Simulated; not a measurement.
# Zn2Tb2, revPBE: a self-consistent calculation at fixed positions

Program: an electronic-structure code (development build), plane waves with its own PAW datasets. The cell is a known structure type with other elements put in, at an estimated volume, with no exact symmetry. It was generated, and needn't be a real material.

## Input

Lengths are in Å, energies in eV and positions fractional. Keys for the starting density, mixing and convergence are left out.

```yaml
crystal:
  lattice:
    - [3.436555, -0.023966, -3.670204]
    - [0.028926, 3.545743, 0.052892]
    - [3.472366, 0.081819, 3.706015]
  atoms:
    - { symbol: Zn, position: [0.999561, 0.510795, 0.480043] }
    - { symbol: Zn, position: [0.512509, 0.537674, 0.013084] }
    - { symbol: Tb, position: [0.032298, 0.001838, 0.992066], spin: 3.4, spin_axis: [0.0, 0.0, 1.0] }
    - { symbol: Tb, position: [0.474339, 0.023439, 0.516582], spin: 3.4, spin_axis: [0.20006, 0.0, 0.97978] }
kpoints:
  mp_grid: { grid: [4, 5, 4], shift: [0.0, 0.5, 0.0] }
magnetization:
  noncollinear: true
  spin_orbit: false
scf:
  occupations: { method: fermi_dirac }
hamiltonian:
  pseudopotentials: { kind: paw }
  xc: revpbe
basis:
  ecutwfc: 420
```

## Result

The moments were held by a constraint that the input above leaves out: spin_locking {"lock_directions": true}.

- Free energy: -26550.3194 eV per cell, -6637.5799 eV per atom (its zero depends on the PAW datasets)
- Energy extrapolated to zero smearing: -26550.1015 eV per cell
- Valence electrons: 62
- k-points at the start of the run: 42
- Spin: spinor wavefunctions
- Total spin moment of the cell: about (1.2, 0.0, 12.0) μB

Electrons near each atom are the smooth valence density's integral over a sphere (radii in Å: Zn 1.40, Tb 1.40). The spheres may overlap, only waves up to 11 Å⁻¹ are summed, and the values aren't ionic charges. The spin moments are the program's own, under a smooth weight round each atom that overlaps its neighbours', so an atom can show some of a neighbour's spin and they needn't add up to the total.

| Atom | Electrons | Spin moment (x, y, z), μB |
|---|---|---|
| Zn 1 | 11.27 | 0.00, 0.00, 0.01 |
| Zn 2 | 11.27 | 0.00, 0.00, 0.01 |
| Tb 3 | 16.81 | 0.00, 0.00, 5.64 |
| Tb 4 | 16.80 | 1.13, 0.00, 5.53 |

Long-wave Fourier components of the smooth valence density, as its integral over the cell times exp(-iG·r), in electrons:

| h k l | d, Å | Re | Im |
|---|---|---|---|
| 0 0 1 | 5.066 | 0.11 | 0.21 |
| 1 0 0 | 5.017 | -0.08 | -4.75 |
| 1 0 -1 | 3.687 | 6.93 | 1.29 |
| 0 1 0 | 3.544 | 7.58 | 0.75 |
| 1 0 1 | 3.454 | 7.23 | -0.92 |
| 0 1 1 | 2.949 | 0.75 | 6.34 |
| 1 -1 0 | 2.906 | 0.24 | -4.78 |
| 1 1 0 | 2.884 | -0.64 | -4.52 |
| 0 1 -1 | 2.861 | -0.06 | -0.48 |
| 1 -1 -1 | 2.593 | 34.4 | 3.06 |
| 0 0 2 | 2.533 | 34.5 | -0.42 |
| 1 1 -1 | 2.519 | 34.1 | -4.60 |
| 2 0 0 | 2.509 | 33.4 | -1.91 |
| 1 1 1 | 2.494 | 33.9 | -4.95 |

An open f shell has many self-consistent states, and a run often ends in a higher one.
